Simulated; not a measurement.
# As8Nb10Pd8, PBEsol: a self-consistent calculation at fixed positions

Program: an electronic-structure code (development build), plane waves with its own PAW datasets. The cell is strained, with displaced atoms. It was generated, and needn't be a real material.

## Input

Lengths are in Å, energies in eV and positions fractional. Keys for the starting density, mixing and convergence are left out.

```yaml
crystal:
  lattice:
    - [0.006038, -0.215587, 7.366604]
    - [5.289867, -5.374197, 1.994486]
    - [5.222195, 5.198732, 1.697143]
  atoms:
    - { symbol: As, position: [0.472832, 0.82468, 0.302277] }
    - { symbol: As, position: [0.922004, 0.834058, 0.301341] }
    - { symbol: As, position: [0.133945, 0.685245, 0.836412] }
    - { symbol: As, position: [0.648307, 0.6722, 0.821725] }
    - { symbol: As, position: [0.034863, 0.168493, 0.685079] }
    - { symbol: As, position: [0.510471, 0.187398, 0.697556] }
    - { symbol: As, position: [0.38135, 0.331747, 0.177301] }
    - { symbol: As, position: [0.912395, 0.297418, 0.171632] }
    - { symbol: Nb, position: [0.355659, 0.938677, 0.679627] }
    - { symbol: Nb, position: [0.889573, 0.923598, 0.662183] }
    - { symbol: Nb, position: [0.179277, 0.344246, 0.940938] }
    - { symbol: Nb, position: [0.706323, 0.289791, 0.933826] }
    - { symbol: Nb, position: [0.161651, 0.04297, 0.299403] }
    - { symbol: Nb, position: [0.659774, 0.060152, 0.323162] }
    - { symbol: Nb, position: [0.323746, 0.693969, 0.055604] }
    - { symbol: Nb, position: [0.854308, 0.682727, 0.067628] }
    - { symbol: Pd, position: [0.286152, 0.28712, 0.494907] }
    - { symbol: Pd, position: [0.776508, 0.317216, 0.52472] }
    - { symbol: Pd, position: [0.054939, 0.469086, 0.298595] }
    - { symbol: Pd, position: [0.572776, 0.468332, 0.308925] }
    - { symbol: Pd, position: [0.167819, 0.729725, 0.503494] }
    - { symbol: Pd, position: [0.724786, 0.719334, 0.477608] }
    - { symbol: Pd, position: [0.444197, 0.521208, 0.692949] }
    - { symbol: Pd, position: [0.936844, 0.555662, 0.715699] }
    - { symbol: Nb, position: [0.9841, 0.021208, 0.999492] }
    - { symbol: Nb, position: [0.504257, 0.018057, 0.989119] }
kpoints:
  mp_grid: { grid: [3, 3, 3], shift: [0.5, 0.5, 0.5] }
magnetization:
  spin_polarized: false
scf:
  occupations: { method: fermi_dirac }
  lower_state_search: "off"
hamiltonian:
  pseudopotentials: { kind: paw }
  xc: pbesol
basis:
  ecutwfc: 420
```

## Result

- Free energy: -138719.1238 eV per cell, -5335.3509 eV per atom (its zero depends on the PAW datasets)
- Energy extrapolated to zero smearing: -138718.9152 eV per cell
- Valence electrons: 394
- k-points at the start of the run: 14
- Spin: not polarised

Electrons near each atom are the smooth valence density's integral over a sphere (radii in Å: As 1.40, Nb 1.40, Pd 1.40). The spheres may overlap, only waves up to 11 Å⁻¹ are summed, and the values aren't ionic charges.

| Atom | Electrons |
|---|---|
| As 1 | 14.57 |
| As 2 | 15.37 |
| As 3 | 15.05 |
| As 4 | 14.92 |
| As 5 | 14.68 |
| As 6 | 14.65 |
| As 7 | 14.77 |
| As 8 | 14.92 |
| Nb 9 | 11.36 |
| Nb 10 | 11.59 |
| Nb 11 | 11.51 |
| Nb 12 | 11.46 |
| Nb 13 | 11.45 |
| Nb 14 | 11.60 |
| Nb 15 | 11.39 |
| Nb 16 | 11.61 |
| Pd 17 | 17.65 |
| Pd 18 | 17.58 |
| Pd 19 | 17.76 |
| Pd 20 | 17.56 |
| Pd 21 | 17.72 |
| Pd 22 | 17.90 |
| Pd 23 | 17.61 |
| Pd 24 | 17.97 |
| Nb 25 | 11.68 |
| Nb 26 | 11.43 |

Long-wave Fourier components of the smooth valence density, as its integral over the cell times exp(-iG·r), in electrons:

| h k l | d, Å | Re | Im |
|---|---|---|---|
| 0 1 0 | 7.496 | -30.6 | 2.04 |
| 0 0 1 | 7.401 | -33.5 | -0.35 |
| 1 0 0 | 6.942 | 11.1 | 4.46 |
| 1 1 0 | 5.965 | -4.95 | 8.03 |
| 1 0 1 | 5.654 | 6.00 | -4.44 |
| 0 1 -1 | 5.279 | 11.7 | 0.04 |
| 0 1 1 | 5.254 | -1.88 | -6.95 |
| 1 1 1 | 5.076 | -0.31 | 7.13 |
| 1 0 -1 | 4.626 | -0.77 | -3.86 |
| 1 -1 0 | 4.518 | 6.39 | -10.7 |
| 1 1 -1 | 4.307 | 3.18 | -6.03 |
| 1 -1 1 | 4.105 | 0.97 | 8.42 |
| 1 2 0 | 3.752 | -1.57 | -8.28 |
| 0 2 0 | 3.748 | -35.9 | 4.14 |

This state isn't known to be the ground state.
